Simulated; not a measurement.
# Cu4S8, r2SCAN: a self-consistent calculation at fixed positions

Program: an electronic-structure code (development build), plane waves with its own PAW datasets. The cell is a known structure type with other elements put in, at an estimated volume. It was generated, and needn't be a real material.

## Input

Lengths are in Å, energies in eV and positions fractional. Keys for the starting density, mixing and convergence are left out.

```yaml
crystal:
  lattice:
    - [6.03088172, 0.0, 0.0]
    - [0.0, 6.03088172, 0.0]
    - [0.0, 0.0, 6.03088172]
  atoms:
    - { symbol: Cu, position: [0.0, 0.0, 0.0] }
    - { symbol: Cu, position: [0.5, 0.0, 0.5] }
    - { symbol: Cu, position: [0.5, 0.5, 0.0] }
    - { symbol: Cu, position: [0.0, 0.5, 0.5] }
    - { symbol: S, position: [0.35115, 0.35115, 0.35115] }
    - { symbol: S, position: [0.14885, 0.64885, 0.85115] }
    - { symbol: S, position: [0.85115, 0.14885, 0.64885] }
    - { symbol: S, position: [0.64885, 0.85115, 0.14885] }
    - { symbol: S, position: [0.64885, 0.64885, 0.64885] }
    - { symbol: S, position: [0.85115, 0.35115, 0.14885] }
    - { symbol: S, position: [0.14885, 0.85115, 0.35115] }
    - { symbol: S, position: [0.35115, 0.14885, 0.85115] }
kpoints:
  mp_grid: { grid: [3, 3, 3], shift: [0.5, 0.5, 0.5] }
magnetization:
  spin_polarized: false
scf:
  occupations: { method: fermi_dirac }
  lower_state_search: "off"
hamiltonian:
  pseudopotentials: { kind: paw }
  xc: r2scan
basis:
  ecutwfc: 500
```

## Result

- Free energy: -33767.5123 eV per cell, -2813.9594 eV per atom (its zero depends on the PAW datasets)
- Energy extrapolated to zero smearing: -33767.3121 eV per cell
- Valence electrons: 124
- k-points at the start of the run: 4
- Spin: not polarised

Electrons near each atom are the smooth valence density's integral over a sphere (radii in Å: Cu 1.40, S 1.32). The spheres may overlap, only waves up to 11 Å⁻¹ are summed, and the values aren't ionic charges.

| Atom | Electrons |
|---|---|
| Cu 1 | 18.47 |
| Cu 2 | 18.47 |
| Cu 3 | 18.47 |
| Cu 4 | 18.47 |
| S 5 | 5.07 |
| S 6 | 5.07 |
| S 7 | 5.07 |
| S 8 | 5.07 |
| S 9 | 5.07 |
| S 10 | 5.07 |
| S 11 | 5.07 |
| S 12 | 5.07 |

Long-wave Fourier components of the smooth valence density, as its integral over the cell times exp(-iG·r), in electrons:

| h k l | d, Å | Re | Im |
|---|---|---|---|
| 1 1 1 | 3.482 | 56.1 | 0.00 |
| 1 1 -1 | 3.482 | 56.1 | 0.00 |
| 1 -1 1 | 3.482 | 56.1 | 0.00 |
| 1 -1 -1 | 3.482 | 56.1 | 0.00 |
| 0 0 2 | 3.015 | 52.1 | 0.00 |
| 0 2 0 | 3.015 | 52.1 | 0.00 |
| 2 0 0 | 3.015 | 52.1 | 0.00 |
| 0 2 1 | 2.697 | 12.6 | 0.00 |
| 0 2 -1 | 2.697 | -12.6 | 0.00 |
| 1 0 2 | 2.697 | 12.6 | 0.00 |
| 1 0 -2 | 2.697 | -12.6 | 0.00 |
| 2 1 0 | 2.697 | 12.6 | 0.00 |
| 2 -1 0 | 2.697 | -12.6 | 0.00 |
| 1 1 2 | 2.462 | -5.94 | 0.00 |

This state isn't known to be the ground state.
